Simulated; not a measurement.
# Mn2Ti2O6, a composed functional +U: a self-consistent calculation at fixed positions

Program: an electronic-structure code (development build), plane waves with its own PAW datasets. The cell matches entry 9007384 of the Crystallography Open Database, at 1.050 times its volume per atom.

## Input

Lengths are in Å, energies in eV and positions fractional. Keys for the starting density, mixing and convergence are left out.

```yaml
crystal:
  lattice:
    - [2.61115887, 1.5075573, 4.83948058]
    - [-2.61115887, 1.5075573, 4.83948058]
    - [0.0, -3.01510443, 4.83948058]
  atoms:
    - { symbol: Mn, position: [0.3602, 0.3602, 0.3602], spin: 4.5 }
    - { symbol: Mn, position: [0.6398, 0.6398, 0.6398], spin: -4.5 }
    - { symbol: Ti, position: [0.1478, 0.1478, 0.1478], spin: 1.0 }
    - { symbol: Ti, position: [0.8522, 0.8522, 0.8522], spin: -1.0 }
    - { symbol: O, position: [0.5626, 0.9518, 0.2134] }
    - { symbol: O, position: [0.2134, 0.5626, 0.9518] }
    - { symbol: O, position: [0.9518, 0.2134, 0.5626] }
    - { symbol: O, position: [0.4374, 0.0482, 0.7866] }
    - { symbol: O, position: [0.7866, 0.4374, 0.0482] }
    - { symbol: O, position: [0.0482, 0.7866, 0.4374] }
kpoints:
  mp_grid: { grid: [4, 4, 4], shift: [0.5, 0.5, 0.5] }
magnetization:
  spin_polarized: true
scf:
  occupations: { method: fermi_dirac }
  lower_state_search: "off"
hamiltonian:
  pseudopotentials: { kind: paw }
  xc:
    exchange: { pbe: { weight: 1.0, kappa: 0.463, mu: 0.1781 } }
    correlation: { pbe: 1.0 }
  hubbard:
    projectors: all-electron-ortho-atomic
    sites:
      - { species: Mn, l: d, u_eff: 3.16 }
      - { species: Ti, l: d, u_eff: 4.35 }
total_charge: -1
basis:
  ecutwfc: 420
```

## Result

- Free energy: -16091.3328 eV per cell, -1609.1333 eV per atom (its zero depends on the PAW datasets)
- Energy extrapolated to zero smearing: -16091.3318 eV per cell
- Valence electrons: 91
- k-points at the start of the run: 12
- Spin: collinear
- Total spin moment of the cell: about -1.0 μB

Electrons near each atom are the smooth valence density's integral over a sphere (radii in Å: Mn 1.40, Ti 1.40, O 0.95). The spheres may overlap, only waves up to 11 Å⁻¹ are summed, and the values aren't ionic charges. The spin moments are the program's own, from other spheres that don't overlap.

| Atom | Electrons | Spin moment, μB |
|---|---|---|
| Mn 1 | 14.13 | 4.13 |
| Mn 2 | 14.12 | -4.15 |
| Ti 3 | 11.85 | -0.05 |
| Ti 4 | 12.00 | -0.62 |
| O 5 | 5.77 | 0.00 |
| O 6 | 5.77 | 0.00 |
| O 7 | 5.77 | 0.00 |
| O 8 | 5.76 | 0.01 |
| O 9 | 5.76 | 0.01 |
| O 10 | 5.76 | 0.01 |

Long-wave Fourier components of the smooth valence density, as its integral over the cell times exp(-iG·r), in electrons:

| h k l | d, Å | Re | Im |
|---|---|---|---|
| 1 1 1 | 4.840 | -0.17 | 0.09 |
| 0 1 0 | 4.318 | -1.99 | 0.09 |
| 1 0 0 | 4.318 | -1.99 | 0.09 |
| 0 0 1 | 4.318 | -1.99 | 0.09 |
| 0 1 1 | 3.839 | -12.4 | 0.14 |
| 1 0 1 | 3.839 | -12.4 | 0.14 |
| 1 1 0 | 3.839 | -12.4 | 0.14 |
| 1 2 1 | 2.831 | -27.8 | -0.04 |
| 2 1 1 | 2.831 | -27.8 | -0.04 |
| 1 1 2 | 2.831 | -27.8 | -0.04 |
| 1 -1 0 | 2.611 | 20.1 | 0.02 |
| 0 1 -1 | 2.611 | 20.1 | 0.02 |
| 1 0 -1 | 2.611 | 20.1 | -0.02 |
| 2 2 1 | 2.443 | 3.55 | -0.02 |

This state isn't known to be the ground state.
